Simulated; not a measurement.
# O8Re2Bi2, a composed functional: a self-consistent calculation at fixed positions

Program: an electronic-structure code (development build), plane waves with its own PAW datasets. The cell is strained, with displaced atoms. It was generated, and needn't be a real material.

## Input

Lengths are in Å, energies in eV and positions fractional. Keys for the starting density, mixing and convergence are left out.

```yaml
crystal:
  lattice:
    - [3.750747, -0.030703, 0.002935]
    - [1.935012, -7.238447, 0.005254]
    - [-0.00423, 0.00281, -5.343062]
  atoms:
    - { symbol: O, position: [0.102478, 0.651902, 0.49111] }
    - { symbol: O, position: [0.880719, 0.372856, 0.017103] }
    - { symbol: O, position: [0.829045, 0.357216, 0.426221] }
    - { symbol: O, position: [0.172529, 0.615252, 0.042455] }
    - { symbol: Re, position: [0.079273, 0.845863, 0.712397] }
    - { symbol: Re, position: [0.914531, 0.17686, 0.218588] }
    - { symbol: Bi, position: [0.232416, 0.379654, 0.755438] }
    - { symbol: Bi, position: [0.66322, 0.592727, 0.267424] }
    - { symbol: O, position: [0.598784, 0.817308, 0.752196] }
    - { symbol: O, position: [0.397678, 0.206464, 0.257738] }
    - { symbol: O, position: [0.944798, 0.017961, 0.965243] }
    - { symbol: O, position: [0.987871, 0.01924, 0.494316] }
kpoints:
  mp_grid: { grid: [5, 3, 4], shift: [0.5, 0.0, 0.5] }
magnetization:
  spin_polarized: false
scf:
  occupations: { method: fermi_dirac }
  lower_state_search: "off"
hamiltonian:
  pseudopotentials: { kind: paw }
  xc: { exchange: { slater: 0.4, b88: 0.6 }, correlation: lyp }
basis:
  ecutwfc: 420
```

## Result

- Free energy: -50442.0650 eV per cell, -4203.5054 eV per atom (its zero depends on the PAW datasets)
- Energy extrapolated to zero smearing: -50441.9987 eV per cell
- Valence electrons: 108
- k-points at the start of the run: 30
- Spin: not polarised

Electrons near each atom are the smooth valence density's integral over a sphere (radii in Å: O 0.95, Re 1.40, Bi 1.40). The spheres may overlap, only waves up to 11 Å⁻¹ are summed, and the values aren't ionic charges.

| Atom | Electrons |
|---|---|
| O 1 | 5.85 |
| O 2 | 6.06 |
| O 3 | 6.12 |
| O 4 | 5.69 |
| Re 5 | 15.26 |
| Re 6 | 16.01 |
| Bi 7 | 12.96 |
| Bi 8 | 13.32 |
| O 9 | 5.81 |
| O 10 | 5.85 |
| O 11 | 5.92 |
| O 12 | 5.97 |

Long-wave Fourier components of the smooth valence density, as its integral over the cell times exp(-iG·r), in electrons:

| h k l | d, Å | Re | Im |
|---|---|---|---|
| 0 1 0 | 7.222 | -6.92 | -4.38 |
| 0 0 1 | 5.343 | -1.24 | -3.97 |
| 0 1 -1 | 4.298 | 14.4 | -12.5 |
| 0 1 1 | 4.293 | -17.2 | 1.67 |
| 1 1 0 | 3.645 | 13.7 | -2.38 |
| 1 0 0 | 3.616 | 26.3 | 1.31 |
| 0 2 0 | 3.611 | -5.27 | 1.02 |
| 1 1 -1 | 3.013 | 15.7 | 5.20 |
| 1 1 1 | 3.008 | -18.4 | -6.60 |
| 1 0 -1 | 2.996 | -17.7 | -3.19 |
| 0 2 -1 | 2.993 | 35.4 | -2.73 |
| 1 0 1 | 2.993 | 17.3 | 3.97 |
| 0 2 1 | 2.990 | -30.8 | 0.19 |
| 1 2 0 | 2.983 | 8.62 | 5.51 |

This state isn't known to be the ground state.
